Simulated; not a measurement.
# O8W2Co2, r2SCAN: a self-consistent calculation at fixed positions

Program: an electronic-structure code (development build), plane waves with its own PAW datasets. The cell is disordered. It was generated, and needn't be a real material.

## Input

Lengths are in Å, energies in eV and positions fractional. Keys for the starting density, mixing and convergence are left out.

```yaml
crystal:
  lattice:
    - [5.755828, 0.270142, 0.698973]
    - [1.048317, 4.804142, -0.064549]
    - [0.258891, 0.350089, 4.960444]
  atoms:
    - { symbol: O, position: [0.805358, 0.344001, 0.506571] }
    - { symbol: O, position: [0.512548, 0.434674, 0.403383] }
    - { symbol: O, position: [0.254781, 0.350306, 0.67444] }
    - { symbol: O, position: [0.223809, 0.681502, 0.486325] }
    - { symbol: W, position: [0.264616, 0.121828, 0.241951] }
    - { symbol: W, position: [0.842577, 0.563713, 0.037095] }
    - { symbol: O, position: [0.531388, 0.085935, 0.580632] }
    - { symbol: O, position: [0.910358, 0.71707, 0.469032] }
    - { symbol: O, position: [0.60066, 0.707659, 0.582937] }
    - { symbol: O, position: [0.879335, 0.999579, 0.218556] }
    - { symbol: Co, position: [0.03242, 0.029009, 0.782912] }
    - { symbol: Co, position: [0.359279, 0.612932, 0.951406] }
kpoints:
  mp_grid: { grid: [3, 4, 4], shift: [0.5, 0.5, 0.0] }
magnetization:
  spin_polarized: false
scf:
  occupations: { method: fermi_dirac, width: 0.0167 }
  lower_state_search: "off"
hamiltonian:
  pseudopotentials: { kind: paw }
  xc: r2scan
basis:
  ecutwfc: 500
```

## Result

- Free energy: -35565.3671 eV per cell, -2963.7806 eV per atom (its zero depends on the PAW datasets)
- Energy extrapolated to zero smearing: -35565.3603 eV per cell
- Valence electrons: 110
- k-points at the start of the run: 24
- Spin: not polarised

Electrons near each atom are the smooth valence density's integral over a sphere (radii in Å: O 0.95, W 1.40, Co 1.39). The spheres may overlap, only waves up to 11 Å⁻¹ are summed, and the values aren't ionic charges.

| Atom | Electrons |
|---|---|
| O 1 | 5.42 |
| O 2 | 5.42 |
| O 3 | 5.45 |
| O 4 | 5.45 |
| W 5 | 11.74 |
| W 6 | 11.73 |
| O 7 | 5.38 |
| O 8 | 5.40 |
| O 9 | 5.41 |
| O 10 | 5.42 |
| Co 11 | 16.33 |
| Co 12 | 16.28 |

Long-wave Fourier components of the smooth valence density, as the integral over the cell of the density times exp(-iG·r), in electrons:

| h k l | d, Å | Re | Im |
|---|---|---|---|
| 1 0 0 | 5.537 | 6.47 | -11.1 |
| 0 0 1 | 4.902 | -2.41 | 6.55 |
| 0 1 0 | 4.753 | -4.36 | 5.34 |
| 1 1 0 | 4.151 | 14.8 | -5.24 |
| 1 0 1 | 4.010 | 9.78 | -2.77 |
| 0 1 1 | 3.453 | -7.96 | 10.0 |
| 1 1 1 | 3.418 | 8.81 | 6.05 |
| 1 0 -1 | 3.404 | -0.20 | -11.4 |
| 0 1 -1 | 3.373 | -2.78 | 4.53 |
| 1 -1 0 | 3.232 | 19.0 | -0.02 |
| 1 1 -1 | 2.966 | 6.61 | -17.1 |
| 1 -1 1 | 2.803 | -6.96 | 14.2 |
| 2 0 0 | 2.768 | -0.38 | 17.2 |
| 2 1 0 | 2.701 | 7.47 | -13.8 |

This state isn't known to be the ground state. Spin polarisation was switched off, and a magnetic state may lie much lower.
